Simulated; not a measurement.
# Te2I2Bi2, r2SCAN0: a self-consistent calculation at fixed positions

Program: an electronic-structure code (development build), plane waves with its own PAW datasets. The cell is strained, with displaced atoms. It was generated, and needn't be a real material.

## Input

Lengths are in Å, energies in eV and positions fractional. Keys for the starting density, mixing and convergence are left out.

```yaml
crystal:
  lattice:
    - [6.46577, 3.725947, -0.006837]
    - [-2.157028, 3.729016, -8.3e-05]
    - [-0.005311, -0.003217, 6.763805]
  atoms:
    - { symbol: Te, position: [0.31365, 0.950868, 0.403644] }
    - { symbol: Te, position: [0.834702, 0.45108, 0.413316] }
    - { symbol: I, position: [0.137983, 0.513339, 0.745404] }
    - { symbol: I, position: [0.661002, 0.86543, 0.755061] }
    - { symbol: Bi, position: [0.987306, 0.998166, 0.995378] }
    - { symbol: Bi, position: [0.541602, 0.469421, 0.026757] }
kpoints:
  mp_grid: { grid: [1, 3, 2], shift: [0, 0, 0] }
magnetization:
  spin_polarized: false
scf:
  occupations: { method: fermi_dirac }
hamiltonian:
  pseudopotentials: { kind: paw }
  xc: r2scan0
basis:
  ecutwfc: 500
```

## Result

The hybrid ran on the mesh above. Its free energy and density were then corrected to a 3×4×3 mesh, by adding the change that an r2SCAN run showed between the two meshes.

- Free energy: -53859.7161 eV per cell, -8976.6193 eV per atom (its zero depends on the PAW datasets)
- Valence electrons: 96
- k-points at the start of the run: 4
- Spin: not polarised

Electrons near each atom are the smooth valence density's integral over a sphere (radii in Å: Te 1.40, I 1.40, Bi 1.40). The spheres may overlap, only waves up to 11 Å⁻¹ are summed, and the values aren't ionic charges.

| Atom | Electrons |
|---|---|
| Te 1 | 13.95 |
| Te 2 | 13.95 |
| I 3 | 15.07 |
| I 4 | 15.14 |
| Bi 5 | 12.63 |
| Bi 6 | 12.69 |

Long-wave Fourier components of the smooth valence density, as the integral over the cell of the density times exp(-iG·r), in electrons:

| h k l | d, Å | Re | Im |
|---|---|---|---|
| 1 0 0 | 7.463 | 3.87 | 4.85 |
| 0 0 1 | 6.764 | 1.57 | 12.6 |
| 1 0 -1 | 5.016 | 0.27 | 1.54 |
| 1 0 1 | 5.007 | -3.16 | 7.98 |
| 0 1 0 | 4.308 | -4.10 | 8.80 |
| 1 -1 0 | 3.733 | -2.37 | 0.38 |
| 2 0 0 | 3.731 | -2.49 | -7.90 |
| 1 1 0 | 3.728 | -2.99 | -9.86 |
| 0 1 -1 | 3.634 | 10.9 | 1.34 |
| 0 1 1 | 3.634 | -8.63 | -3.92 |
| 0 0 2 | 3.382 | 3.35 | 16.8 |
| 1 -1 -1 | 3.270 | 54.6 | 7.11 |
| 2 0 -1 | 3.270 | -2.78 | -15.4 |
| 1 -1 1 | 3.267 | 1.66 | 11.0 |

This state isn't known to be the ground state.
